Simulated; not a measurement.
# DyPd3B, PBE: a self-consistent calculation at fixed positions

Program: an electronic-structure code (development build), plane waves with its own PAW datasets. The cell is strained, with displaced atoms. It was generated, and needn't be a real material.

## Input

Lengths are in Å, energies in eV and positions fractional. Keys for the starting density, mixing and convergence are left out.

```yaml
crystal:
  lattice:
    - [4.213583, -0.016785, -0.159703]
    - [-0.016785, 4.178736, -0.051472]
    - [-0.159703, -0.051472, 4.113413]
  atoms:
    - { symbol: Dy, position: [0.984624, 0.998175, 0.990523] }
    - { symbol: Pd, position: [0.000818, 0.479062, 0.533462] }
    - { symbol: Pd, position: [0.465846, 0.986818, 0.496046] }
    - { symbol: Pd, position: [0.522983, 0.522068, 0.991663] }
    - { symbol: B, position: [0.470802, 0.490993, 0.483217] }
kpoints:
  mp_grid: { grid: [4, 4, 5], shift: [0.5, 0.5, 0.0] }
magnetization:
  spin_polarized: true
scf:
  occupations: { method: fermi_dirac, width: 0.1263 }
hamiltonian:
  pseudopotentials: { kind: paw }
  xc: pbe
basis:
  ecutwfc: 420
```

## Result

- Free energy: -31682.2971 eV per cell, -6336.4594 eV per atom (its zero depends on the PAW datasets)
- Energy extrapolated to zero smearing: -31682.1375 eV per cell
- Valence electrons: 77
- k-points at the start of the run: 40
- Spin: collinear
- Total spin moment of the cell: about 4.8 μB

Electrons near each atom are the smooth valence density's integral over a sphere (radii in Å: Dy 1.40, Pd 1.40, B 1.15). The spheres may overlap, only waves up to 11 Å⁻¹ are summed, and the values aren't ionic charges. The spin moments are the program's own, from other spheres that don't overlap.

| Atom | Electrons | Spin moment, μB |
|---|---|---|
| Dy 1 | 17.97 | 4.65 |
| Pd 2 | 17.66 | 0.01 |
| Pd 3 | 17.66 | 0.01 |
| Pd 4 | 17.69 | 0.00 |
| B 5 | 3.39 | 0.00 |

Long-wave Fourier components of the smooth valence density, as its integral over the cell times exp(-iG·r), in electrons:

| h k l | d, Å | Re | Im |
|---|---|---|---|
| 1 0 0 | 4.204 | -0.51 | 0.04 |
| 0 1 0 | 4.178 | -0.73 | 1.34 |
| 0 0 1 | 4.103 | -0.65 | 4.03 |
| 1 0 -1 | 3.056 | 2.59 | 2.72 |
| 1 -1 0 | 2.977 | 2.43 | 1.25 |
| 0 1 -1 | 2.965 | 1.81 | 4.73 |
| 1 1 0 | 2.949 | 2.27 | -6.37 |
| 0 1 1 | 2.891 | 2.25 | -0.03 |
| 1 0 1 | 2.830 | 1.96 | 8.31 |
| 1 1 -1 | 2.481 | 37.6 | 3.02 |
| 1 -1 -1 | 2.453 | 38.5 | 1.41 |
| 1 -1 1 | 2.369 | 36.4 | 0.00 |
| 1 1 1 | 2.317 | 35.5 | 1.44 |
| 2 0 0 | 2.102 | 32.2 | 2.91 |

This state isn't known to be the ground state. An open f shell has many self-consistent states, and a run often ends in a higher one.
